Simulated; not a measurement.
# Si2Y2, r2SCAN: a self-consistent calculation at fixed positions

Program: an electronic-structure code (development build), plane waves with its own PAW datasets. The cell is a crystal's, with a point defect. It was generated, and needn't be a real material.

## Input

Lengths are in Å, energies in eV and positions fractional. Keys for the starting density, mixing and convergence are left out.

```yaml
crystal:
  lattice:
    - [0.003805, 0.000117, 4.08788]
    - [4.334632, -2.87084, 2.047926]
    - [4.33665, 2.879616, -2.039787]
  atoms:
    - { symbol: Si, position: [0.818411, 0.721235, 0.309689] }
    - { symbol: Si, position: [0.196716, 0.293808, 0.724549] }
    - { symbol: "Y", position: [0.556476, 0.770136, 0.701429] }
    - { symbol: "Y", position: [0.479635, 0.297631, 0.263662] }
kpoints:
  mp_grid: { grid: [5, 4, 4], shift: [0.0, 0.5, 0.5] }
magnetization:
  spin_polarized: false
scf:
  occupations: { method: fermi_dirac, width: 0.0441 }
  lower_state_search: "off"
hamiltonian:
  pseudopotentials: { kind: paw }
  xc: r2scan
basis:
  ecutwfc: 500
```

## Result

- Free energy: -8999.0385 eV per cell, -2249.7596 eV per atom (its zero depends on the PAW datasets)
- Energy extrapolated to zero smearing: -8999.0312 eV per cell
- Valence electrons: 30
- k-points at the start of the run: 40
- Spin: not polarised

Electrons near each atom are the smooth valence density's integral over a sphere (radii in Å: Si 1.40, Y 1.40). The spheres may overlap, only waves up to 11 Å⁻¹ are summed, and the values aren't ionic charges.

| Atom | Electrons |
|---|---|
| Si 1 | 3.35 |
| Si 2 | 3.36 |
| Y 3 | 8.90 |
| Y 4 | 8.87 |

Long-wave Fourier components of the smooth valence density, as its integral over the cell times exp(-iG·r), in electrons:

| h k l | d, Å | Re | Im |
|---|---|---|---|
| 0 0 1 | 4.797 | -4.37 | -0.18 |
| 0 1 0 | 4.788 | -2.45 | 0.34 |
| 0 1 1 | 4.336 | -9.40 | 0.71 |
| 1 1 0 | 3.700 | -5.46 | 0.94 |
| 1 0 -1 | 3.695 | 1.85 | -1.46 |
| 1 0 0 | 3.332 | -10.2 | 1.25 |
| 1 1 -1 | 3.332 | -9.66 | 4.66 |
| 0 1 -1 | 2.875 | 7.46 | -3.28 |
| 1 1 1 | 2.645 | 9.37 | -2.07 |
| 1 2 0 | 2.642 | 7.89 | -4.60 |
| 1 0 -2 | 2.641 | 7.13 | -2.24 |
| 1 -1 -1 | 2.639 | 8.18 | -0.03 |
| 0 1 2 | 2.585 | 3.76 | 0.08 |
| 0 2 1 | 2.580 | 2.91 | -0.94 |

This state isn't known to be the ground state.
